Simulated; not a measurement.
# Sb4Hg6K2, PBEsol: a self-consistent calculation at fixed positions

Program: an electronic-structure code (development build), plane waves with its own PAW datasets. The cell is a crystal's, with a point defect. It was generated, and needn't be a real material.

## Input

Lengths are in Å, energies in eV and positions fractional. Keys for the starting density, mixing and convergence are left out.

```yaml
crystal:
  lattice:
    - [3.692021, 6.389398, 0.033456]
    - [-3.7182, 6.404512, 0.03009]
    - [-3.706005, 2.177683, 7.681683]
  atoms:
    - { symbol: Sb, position: [0.000952, 0.493342, 0.011496] }
    - { symbol: Hg, position: [0.484532, 0.018549, 0.992254] }
    - { symbol: Sb, position: [0.497701, 0.505374, 0.006439] }
    - { symbol: Sb, position: [0.001395, 0.003747, 0.011047] }
    - { symbol: K, position: [0.156233, 0.657233, 0.515366] }
    - { symbol: K, position: [0.819919, 0.322793, 0.496508] }
    - { symbol: Hg, position: [0.120751, 0.754505, 0.859059] }
    - { symbol: Hg, position: [0.106925, 0.286155, 0.855452] }
    - { symbol: Hg, position: [0.590524, 0.285364, 0.845545] }
    - { symbol: Hg, position: [0.842778, 0.276233, 0.139426] }
    - { symbol: Hg, position: [0.3954, 0.714359, 0.158015] }
    - { symbol: Sb, position: [0.863825, 0.737889, 0.134417] }
kpoints:
  mp_grid: { grid: [3, 3, 3], shift: [0.5, 0.5, 0.5] }
magnetization:
  spin_polarized: true
scf:
  occupations: { method: fermi_dirac }
hamiltonian:
  pseudopotentials: { kind: paw }
  xc: pbesol
basis:
  ecutwfc: 420
```

## Result

- Free energy: -110653.1402 eV per cell, -9221.0950 eV per atom (its zero depends on the PAW datasets)
- Energy extrapolated to zero smearing: -110653.0582 eV per cell
- Valence electrons: 198
- k-points at the start of the run: 14
- Spin: collinear, with every site's spin moment under 0.01 μB

Electrons near each atom are the smooth valence density's integral over a sphere (radii in Å: Sb 1.40, Hg 1.40, K 1.40). The spheres may overlap, only waves up to 11 Å⁻¹ are summed, and the values aren't ionic charges.

| Atom | Electrons |
|---|---|
| Sb 1 | 14.07 |
| Hg 2 | 19.30 |
| Sb 3 | 14.17 |
| Sb 4 | 13.90 |
| K 5 | 7.85 |
| K 6 | 7.85 |
| Hg 7 | 19.16 |
| Hg 8 | 19.22 |
| Hg 9 | 19.10 |
| Hg 10 | 19.40 |
| Hg 11 | 19.15 |
| Sb 12 | 13.78 |

Long-wave Fourier components of the smooth valence density, as its integral over the cell times exp(-iG·r), in electrons:

| h k l | d, Å | Re | Im |
|---|---|---|---|
| 0 0 1 | 7.673 | 108 | 3.30 |
| 0 1 1 | 6.194 | 27.2 | -2.93 |
| 1 0 0 | 6.176 | 18.7 | -1.48 |
| 1 1 0 | 6.147 | 30.3 | -1.39 |
| 1 1 1 | 5.615 | -21.5 | -7.84 |
| 0 1 0 | 5.599 | -17.5 | -6.90 |
| 1 0 -1 | 5.580 | -19.7 | -6.27 |
| 0 1 2 | 4.295 | 26.9 | 2.21 |
| 1 0 1 | 4.292 | 18.4 | 2.59 |
| 1 1 -1 | 4.257 | 24.9 | 2.97 |
| 0 0 2 | 3.836 | 35.8 | 0.68 |
| 1 1 2 | 3.754 | -28.5 | -4.88 |
| 0 1 -1 | 3.735 | -17.2 | -4.81 |
| 1 0 -2 | 3.727 | -18.3 | -1.16 |

This state isn't known to be the ground state.
